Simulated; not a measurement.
# Ru2F4, PBE: a self-consistent calculation at fixed positions

Program: an electronic-structure code (development build), plane waves with its own PAW datasets. The cell is a known structure type with other elements put in, at an estimated volume. It was generated, and needn't be a real material.

## Input

Lengths are in Å, energies in eV and positions fractional. Keys for the starting density, mixing and convergence are left out.

```yaml
crystal:
  lattice:
    - [4.829042, 0.0, 0.0]
    - [0.0, 4.829042, 0.0]
    - [0.0, 0.0, 3.339768]
  atoms:
    - { symbol: Ru, position: [0.0, 0.0, 0.0], spin: 2, spin_axis: [-0.21861, -0.93788, -0.26943] }
    - { symbol: Ru, position: [0.5, 0.5, 0.5], spin: 2, spin_axis: [0.45318, 0.89054, 0.03959] }
    - { symbol: F, position: [0.3058, 0.3058, 0.0] }
    - { symbol: F, position: [0.1942, 0.8058, 0.5] }
    - { symbol: F, position: [0.6942, 0.6942, 0.0] }
    - { symbol: F, position: [0.8058, 0.1942, 0.5] }
kpoints:
  mp_grid: { grid: [4, 4, 5], shift: [0.5, 0.5, 0.5] }
magnetization:
  noncollinear: true
  spin_orbit: false
scf:
  occupations: { method: fermi_dirac, width: 0.088 }
hamiltonian:
  pseudopotentials: { kind: paw }
  xc: pbe
basis:
  ecutwfc: 420
```

## Result

- Free energy: -14985.2704 eV per cell, -2497.5451 eV per atom (its zero depends on the PAW datasets)
- Energy extrapolated to zero smearing: -14985.2397 eV per cell
- Valence electrons: 60
- k-points at the start of the run: 9
- Spin: spinor wavefunctions, with every site's spin moment under 0.01 μB

Electrons near each atom are the smooth valence density's integral over a sphere (radii in Å: Ru 1.40, F 0.96). The spheres may overlap, only waves up to 11 Å⁻¹ are summed, and the values aren't ionic charges.

| Atom | Electrons |
|---|---|
| Ru 1 | 15.01 |
| Ru 2 | 15.01 |
| F 3 | 6.71 |
| F 4 | 6.71 |
| F 5 | 6.71 |
| F 6 | 6.71 |

Long-wave Fourier components of the smooth valence density, as its integral over the cell times exp(-iG·r), in electrons:

| h k l | d, Å | Re | Im |
|---|---|---|---|
| 1 1 0 | 3.415 | 23.9 | 0.00 |
| 1 -1 0 | 3.415 | 23.9 | 0.00 |
| 0 1 1 | 2.747 | 10.7 | 0.00 |
| 0 1 -1 | 2.747 | 10.7 | 0.00 |
| 1 0 1 | 2.747 | 10.7 | 0.00 |
| 1 0 -1 | 2.747 | 10.7 | 0.00 |
| 0 2 0 | 2.414 | 1.05 | 0.00 |
| 2 0 0 | 2.414 | 1.05 | 0.00 |
| 1 1 1 | 2.388 | -16.4 | 0.00 |
| 1 1 -1 | 2.388 | -16.4 | 0.00 |
| 1 -1 1 | 2.388 | 16.4 | 0.00 |
| 1 -1 -1 | 2.388 | 16.4 | 0.00 |
| 1 2 0 | 2.160 | 10.3 | 0.00 |
| 1 -2 0 | 2.160 | -10.3 | 0.00 |

This state isn't known to be the ground state.
